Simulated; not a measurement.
# Hg2Ce2Si2, PBE: a self-consistent calculation at fixed positions

Program: an electronic-structure code (development build), plane waves with its own PAW datasets. The cell is a known structure type with other elements put in, then strained and with its atoms displaced. It was generated, and needn't be a real material.

## Input

Lengths are in Å, energies in eV and positions fractional. Keys for the starting density, mixing and convergence are left out.

```yaml
crystal:
  lattice:
    - [-0.131836, 4.451848, -0.043019]
    - [4.423211, -0.131836, 0.038198]
    - [2.075517, 2.239032, -8.150155]
  atoms:
    - { symbol: Hg, position: [0.518297, 0.995336, 0.992061] }
    - { symbol: Hg, position: [0.981143, 0.498199, 0.005345] }
    - { symbol: Ce, position: [0.388146, 0.360656, 0.331211] }
    - { symbol: Ce, position: [0.688979, 0.691745, 0.653619] }
    - { symbol: Si, position: [0.155368, 0.110051, 0.735239] }
    - { symbol: Si, position: [0.834641, 0.889974, 0.244346] }
kpoints:
  mp_grid: { grid: [4, 4, 3], shift: [0.0, 0.0, 0.5] }
magnetization:
  spin_polarized: false
scf:
  occupations: { method: fermi_dirac }
  lower_state_search: "off"
hamiltonian:
  pseudopotentials: { kind: paw }
  xc: pbe
basis:
  ecutwfc: 420
```

## Result

- Free energy: -42050.8149 eV per cell, -7008.4691 eV per atom (its zero depends on the PAW datasets)
- Energy extrapolated to zero smearing: -42050.5550 eV per cell
- Valence electrons: 72
- k-points at the start of the run: 26
- Spin: not polarised

Electrons near each atom are the smooth valence density's integral over a sphere (radii in Å: Hg 1.40, Ce 1.40, Si 1.40). The spheres may overlap, only waves up to 11 Å⁻¹ are summed, and the values aren't ionic charges.

| Atom | Electrons |
|---|---|
| Hg 1 | 18.57 |
| Hg 2 | 18.57 |
| Ce 3 | 9.28 |
| Ce 4 | 9.23 |
| Si 5 | 3.04 |
| Si 6 | 3.12 |

Long-wave Fourier components of the smooth valence density, as its integral over the cell times exp(-iG·r), in electrons:

| h k l | d, Å | Re | Im |
|---|---|---|---|
| 0 0 1 | 8.146 | 26.1 | -0.23 |
| 1 0 1 | 4.309 | -1.68 | 3.79 |
| 0 1 0 | 4.281 | -3.80 | 1.49 |
| 1 0 0 | 4.269 | -5.89 | 5.76 |
| 0 1 1 | 4.245 | -3.98 | 2.56 |
| 0 0 2 | 4.073 | 20.3 | -0.61 |
| 1 0 2 | 3.472 | 9.13 | -1.06 |
| 0 1 -1 | 3.454 | 8.86 | -3.19 |
| 1 0 -1 | 3.409 | 7.91 | 1.22 |
| 0 1 2 | 3.399 | 8.40 | 1.43 |
| 1 -1 0 | 3.230 | -13.8 | -0.22 |
| 1 1 1 | 3.045 | -14.6 | -3.75 |
| 1 -1 1 | 3.029 | -30.1 | 0.45 |
| 1 -1 -1 | 2.977 | -29.1 | 1.17 |

This state isn't known to be the ground state.
